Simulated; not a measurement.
# Ni8Tm2B2, r2SCAN: a self-consistent calculation at fixed positions

Program: an electronic-structure code (development build), plane waves with its own PAW datasets. The cell is strained, with displaced atoms. It was generated, and needn't be a real material.

## Input

Lengths are in Å, energies in eV and positions fractional. Keys for the starting density, mixing and convergence are left out.

```yaml
crystal:
  lattice:
    - [5.063387, -0.037108, 0.000598]
    - [-2.56383, 4.357057, -0.018266]
    - [0.000834, -0.028932, 7.005791]
  atoms:
    - { symbol: Ni, position: [0.320831, 0.701226, 0.003521] }
    - { symbol: Ni, position: [0.624512, 0.269674, 0.028092] }
    - { symbol: Tm, position: [0.949151, 0.023727, 0.010982] }
    - { symbol: Ni, position: [0.505215, 0.022057, 0.243553] }
    - { symbol: Ni, position: [0.467053, 0.469106, 0.298779] }
    - { symbol: Ni, position: [0.071238, 0.563414, 0.295078] }
    - { symbol: Ni, position: [0.979649, 0.47182, 0.71976] }
    - { symbol: Ni, position: [0.504525, 0.505706, 0.73541] }
    - { symbol: Ni, position: [0.50372, 0.989314, 0.704041] }
    - { symbol: B, position: [0.327142, 0.65691, 0.538619] }
    - { symbol: B, position: [0.61228, 0.273131, 0.519568] }
    - { symbol: Tm, position: [0.003224, 0.007437, 0.504501] }
kpoints:
  mp_grid: { grid: [4, 4, 3], shift: [0.0, 0.0, 0.0] }
magnetization:
  spin_polarized: false
scf:
  occupations: { method: gaussian, width: 0.0113 }
  lower_state_search: standard
hamiltonian:
  pseudopotentials: { kind: paw }
  xc: r2scan
basis:
  ecutwfc: 500
```

## Result

- Free energy: -72919.6730 eV per cell, -6076.6394 eV per atom (its zero depends on the PAW datasets)
- Energy extrapolated to zero smearing: -72919.6702 eV per cell
- Valence electrons: 196
- k-points at the start of the run: 26
- Spin: not polarised

Electrons near each atom are the smooth valence density's integral over a sphere (radii in Å: Ni 1.38, Tm 1.40, B 1.15). The spheres may overlap, only waves up to 11 Å⁻¹ are summed, and the values aren't ionic charges.

| Atom | Electrons |
|---|---|
| Ni 1 | 17.94 |
| Ni 2 | 18.49 |
| Tm 3 | 20.93 |
| Ni 4 | 18.73 |
| Ni 5 | 17.92 |
| Ni 6 | 17.95 |
| Ni 7 | 18.05 |
| Ni 8 | 17.99 |
| Ni 9 | 18.51 |
| B 10 | 3.15 |
| B 11 | 3.02 |
| Tm 12 | 20.93 |

Long-wave Fourier components of the smooth valence density, as its integral over the cell times exp(-iG·r), in electrons:

| h k l | d, Å | Re | Im |
|---|---|---|---|
| 0 0 1 | 7.006 | 9.81 | -2.87 |
| 1 -1 0 | 4.401 | -18.8 | 9.03 |
| 1 0 0 | 4.345 | -16.5 | -4.78 |
| 0 1 0 | 4.338 | -0.61 | -4.85 |
| 1 -1 1 | 3.734 | -19.6 | 6.99 |
| 1 -1 -1 | 3.720 | -11.0 | 3.35 |
| 0 1 -1 | 3.702 | 4.21 | 0.66 |
| 1 0 -1 | 3.699 | -3.62 | 3.17 |
| 1 0 1 | 3.686 | -21.8 | 7.68 |
| 0 1 1 | 3.675 | 2.70 | -5.59 |
| 0 0 2 | 3.503 | -13.3 | -11.3 |
| 1 -1 2 | 2.747 | 31.8 | 17.4 |
| 0 1 -2 | 2.736 | 50.7 | 14.3 |
| 1 -1 -2 | 2.735 | 34.9 | -6.83 |

This state isn't known to be the ground state.
